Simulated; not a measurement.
# ReO3, PBE: a self-consistent calculation at fixed positions

Program: an electronic-structure code (development build), plane waves with its own PAW datasets. The cell is strained, with displaced atoms. It was generated, and needn't be a real material.

## Input

Lengths are in Å, energies in eV and positions fractional. Keys for the starting density, mixing and convergence are left out.

```yaml
crystal:
  lattice:
    - [3.662599, -0.006911, -0.086684]
    - [-0.006911, 3.668548, -0.029172]
    - [-0.086684, -0.029172, 3.751102]
  atoms:
    - { symbol: Re, position: [0.992489, 0.993239, 0.959973] }
    - { symbol: O, position: [0.487512, 0.98693, 0.012194] }
    - { symbol: O, position: [0.977659, 0.473647, 0.01419] }
    - { symbol: O, position: [0.97491, 0.986782, 0.499307] }
kpoints:
  mp_grid: { grid: [5, 5, 5], shift: [0.5, 0.0, 0.5] }
magnetization:
  spin_polarized: false
scf:
  occupations: { method: fermi_dirac }
  lower_state_search: "off"
hamiltonian:
  pseudopotentials: { kind: paw }
  xc: pbe
basis:
  ecutwfc: 420
```

## Result

- Free energy: -12569.0142 eV per cell, -3142.2536 eV per atom (its zero depends on the PAW datasets)
- Energy extrapolated to zero smearing: -12568.9922 eV per cell
- Valence electrons: 33
- k-points at the start of the run: 63
- Spin: not polarised

Electrons near each atom are the smooth valence density's integral over a sphere (radii in Å: Re 1.40, O 0.95). The spheres may overlap, only waves up to 11 Å⁻¹ are summed, and the values aren't ionic charges.

| Atom | Electrons |
|---|---|
| Re 1 | 15.49 |
| O 2 | 5.88 |
| O 3 | 5.89 |
| O 4 | 5.87 |

Long-wave Fourier components of the smooth valence density, as the integral over the cell of the density times exp(-iG·r), in electrons:

| h k l | d, Å | Re | Im |
|---|---|---|---|
| 0 0 1 | 3.748 | 14.3 | 1.59 |
| 0 1 0 | 3.668 | 14.4 | 0.39 |
| 1 0 0 | 3.660 | 14.3 | 1.52 |
| 1 0 -1 | 2.682 | 2.78 | -1.81 |
| 0 1 -1 | 2.643 | 2.80 | -2.21 |
| 0 1 1 | 2.601 | 2.51 | 1.36 |
| 1 -1 0 | 2.596 | 2.73 | 0.45 |
| 1 1 0 | 2.585 | 2.81 | -0.32 |
| 1 0 1 | 2.559 | 2.45 | 1.55 |
| 1 1 -1 | 2.173 | -4.43 | -3.76 |
| 1 -1 -1 | 2.156 | -4.92 | -1.97 |
| 1 -1 1 | 2.113 | -4.84 | 1.68 |
| 1 1 1 | 2.085 | -4.77 | -0.09 |
| 0 0 2 | 1.874 | 11.8 | 1.04 |

This state isn't known to be the ground state.
